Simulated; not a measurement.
# Pr2Ni4Si4, PBEsol: a self-consistent calculation at fixed positions

Program: an electronic-structure code (development build), plane waves with its own PAW datasets. The cell is disordered. It was generated, and needn't be a real material.

## Input

Lengths are in Å, energies in eV and positions fractional. Keys for the starting density, mixing and convergence are left out.

```yaml
crystal:
  lattice:
    - [5.536836, -1.309707, 1.481277]
    - [1.600792, 6.070471, 0.062296]
    - [-0.48436, -0.312515, 4.781443]
  atoms:
    - { symbol: Pr, position: [0.217245, 0.078868, 0.672549] }
    - { symbol: Pr, position: [0.756834, 0.856555, 0.45331] }
    - { symbol: Ni, position: [0.274312, 0.524308, 0.018305] }
    - { symbol: Ni, position: [0.481206, 0.850795, 0.012119] }
    - { symbol: Ni, position: [0.885205, 0.235911, 0.162766] }
    - { symbol: Ni, position: [0.473614, 0.224606, 0.165482] }
    - { symbol: Si, position: [0.671911, 0.529448, 0.054642] }
    - { symbol: Si, position: [0.829605, 0.347126, 0.643309] }
    - { symbol: Si, position: [0.484652, 0.49319, 0.551877] }
    - { symbol: Si, position: [0.975472, 0.727025, 0.892359] }
kpoints:
  mp_grid: { grid: [3, 3, 4], shift: [0.0, 0.0, 0.0] }
magnetization:
  spin_polarized: false
scf:
  occupations: { method: fermi_dirac }
  lower_state_search: "off"
hamiltonian:
  pseudopotentials: { kind: paw }
  xc: pbesol
basis:
  ecutwfc: 420
```

## Result

- Free energy: -39388.0902 eV per cell, -3938.8090 eV per atom (its zero depends on the PAW datasets)
- Energy extrapolated to zero smearing: -39387.6672 eV per cell
- Valence electrons: 114
- k-points at the start of the run: 19
- Spin: not polarised

Electrons near each atom are the smooth valence density's integral over a sphere (radii in Å: Pr 1.40, Ni 1.38, Si 1.40). The spheres may overlap, only waves up to 11 Å⁻¹ are summed, and the values aren't ionic charges.

| Atom | Electrons |
|---|---|
| Pr 1 | 10.50 |
| Pr 2 | 10.61 |
| Ni 3 | 17.75 |
| Ni 4 | 17.69 |
| Ni 5 | 17.64 |
| Ni 6 | 17.78 |
| Si 7 | 4.06 |
| Si 8 | 3.58 |
| Si 9 | 3.50 |
| Si 10 | 3.52 |

Long-wave Fourier components of the smooth valence density, as its integral over the cell times exp(-iG·r), in electrons:

| h k l | d, Å | Re | Im |
|---|---|---|---|
| 0 1 0 | 6.254 | 5.03 | -13.0 |
| 1 0 0 | 5.789 | -20.4 | -4.70 |
| 0 0 1 | 4.729 | 35.8 | -21.7 |
| 1 1 0 | 4.338 | -2.33 | 1.15 |
| 1 -1 0 | 4.163 | -6.35 | 18.5 |
| 1 0 1 | 4.018 | -5.51 | -8.12 |
| 0 1 -1 | 3.935 | 8.32 | -3.52 |
| 0 1 1 | 3.627 | -29.7 | -0.95 |
| 1 -1 1 | 3.449 | -14.9 | 29.3 |
| 1 0 -1 | 3.387 | -28.6 | -21.3 |
| 1 1 1 | 3.316 | 14.2 | -2.30 |
| 0 2 0 | 3.127 | -15.3 | 3.50 |
| 1 1 -1 | 3.090 | -5.42 | 6.42 |
| 2 0 0 | 2.894 | 5.23 | 23.5 |

This state isn't known to be the ground state.
